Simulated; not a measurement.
# Na2H6SnO6Cs3GaF6, r2SCAN: a self-consistent calculation at fixed positions

Program: an electronic-structure code (development build), plane waves with its own PAW datasets. The cell is a stack of two films. It was generated, and needn't be a real material.

## Input

Lengths are in Å, energies in eV and positions fractional. Keys for the starting density, mixing and convergence are left out.

```yaml
crystal:
  lattice:
    - [6.100351, -0.111088, 0.224506]
    - [2.902069, 5.43092, 0.044284]
    - [0.38097, -0.128771, 10.123196]
  atoms:
    - { symbol: Na, position: [0.953596, 0.173332, 0.15033] }
    - { symbol: Na, position: [0.403853, 0.625998, 0.289603] }
    - { symbol: H, position: [0.210646, 0.186476, 0.357823] }
    - { symbol: H, position: [0.448357, 0.196171, 0.08572] }
    - { symbol: H, position: [0.836035, 0.730946, 0.173555] }
    - { symbol: H, position: [0.169787, 0.604377, 0.074574] }
    - { symbol: H, position: [0.931141, 0.59211, 0.345607] }
    - { symbol: H, position: [0.540255, 0.069397, 0.25323] }
    - { symbol: Sn, position: [0.52976, 0.726272, 0.008709] }
    - { symbol: O, position: [0.143062, 0.090244, 0.341507] }
    - { symbol: O, position: [0.339028, 0.127878, 0.043892] }
    - { symbol: O, position: [0.719353, 0.651435, 0.163586] }
    - { symbol: O, position: [0.210558, 0.743488, 0.097842] }
    - { symbol: O, position: [0.023432, 0.672723, 0.382944] }
    - { symbol: O, position: [0.651834, 0.146624, 0.269378] }
    - { symbol: Cs, position: [0.408329, 0.027462, 0.485582] }
    - { symbol: Cs, position: [0.055188, 0.708174, 0.775826] }
    - { symbol: Cs, position: [0.730005, 0.364208, 0.640939] }
    - { symbol: Ga, position: [0.394422, 0.023699, 0.927465] }
    - { symbol: F, position: [0.934819, 0.971314, 0.46959] }
    - { symbol: F, position: [0.343312, 0.559821, 0.47008] }
    - { symbol: F, position: [0.532298, 0.758095, 0.80994] }
    - { symbol: F, position: [0.129738, 0.16823, 0.808913] }
    - { symbol: F, position: [0.534465, 0.164556, 0.815754] }
    - { symbol: F, position: [0.928973, 0.567043, 0.465399] }
kpoints:
  mp_grid: { grid: [4, 4, 2], shift: [0.5, 0.5, 0.5] }
magnetization:
  spin_polarized: false
scf:
  occupations: { method: gaussian, width: 0.1768 }
  lower_state_search: "off"
hamiltonian:
  pseudopotentials: { kind: paw }
  xc: r2scan
basis:
  ecutwfc: 500
```

## Result

- Free energy: -38207.8342 eV per cell, -1528.3134 eV per atom (its zero depends on the PAW datasets)
- Energy extrapolated to zero smearing: -38207.7807 eV per cell
- Valence electrons: 156
- k-points at the start of the run: 16
- Spin: not polarised

Electrons near each atom are the smooth valence density's integral over a sphere (radii in Å: Na 1.40, H 0.66, Sn 1.40, O 0.95, Cs 1.40, Ga 1.40, F 0.96). The spheres may overlap, only waves up to 11 Å⁻¹ are summed, and the values aren't ionic charges.

| Atom | Electrons |
|---|---|
| Na 1 | 8.43 |
| Na 2 | 8.72 |
| H 3 | 1.41 |
| H 4 | 0.82 |
| H 5 | 0.86 |
| H 6 | 0.91 |
| H 7 | 1.10 |
| H 8 | 0.98 |
| Sn 9 | 13.41 |
| O 10 | 5.97 |
| O 11 | 6.64 |
| O 12 | 5.86 |
| O 13 | 5.82 |
| O 14 | 6.04 |
| O 15 | 5.71 |
| Cs 16 | 6.95 |
| Cs 17 | 6.69 |
| Cs 18 | 6.76 |
| Ga 19 | 16.96 |
| F 20 | 6.68 |
| F 21 | 6.76 |
| F 22 | 6.84 |
| F 23 | 6.73 |
| F 24 | 6.79 |
| F 25 | 7.03 |

Long-wave Fourier components of the smooth valence density, as its integral over the cell times exp(-iG·r), in electrons:

| h k l | d, Å | Re | Im |
|---|---|---|---|
| 0 0 1 | 10.100 | 8.64 | -11.3 |
| 0 1 0 | 5.482 | 15.6 | 12.9 |
| 1 0 0 | 5.420 | -16.2 | -14.2 |
| 1 1 0 | 5.223 | -4.12 | -19.5 |
| 0 0 2 | 5.050 | 7.40 | 20.7 |
| 1 0 1 | 4.937 | -25.3 | -16.1 |
| 0 1 -1 | 4.865 | 9.73 | -3.04 |
| 0 1 1 | 4.773 | 22.8 | 8.34 |
| 1 1 1 | 4.741 | -11.5 | -38.4 |
| 1 0 -1 | 4.630 | -25.7 | 3.14 |
| 1 1 -1 | 4.543 | -15.9 | -9.94 |
| 1 0 2 | 3.845 | 10.5 | -17.8 |
| 0 1 -2 | 3.757 | 6.91 | 1.31 |
| 1 1 2 | 3.729 | -18.2 | -19.3 |

This state isn't known to be the ground state.
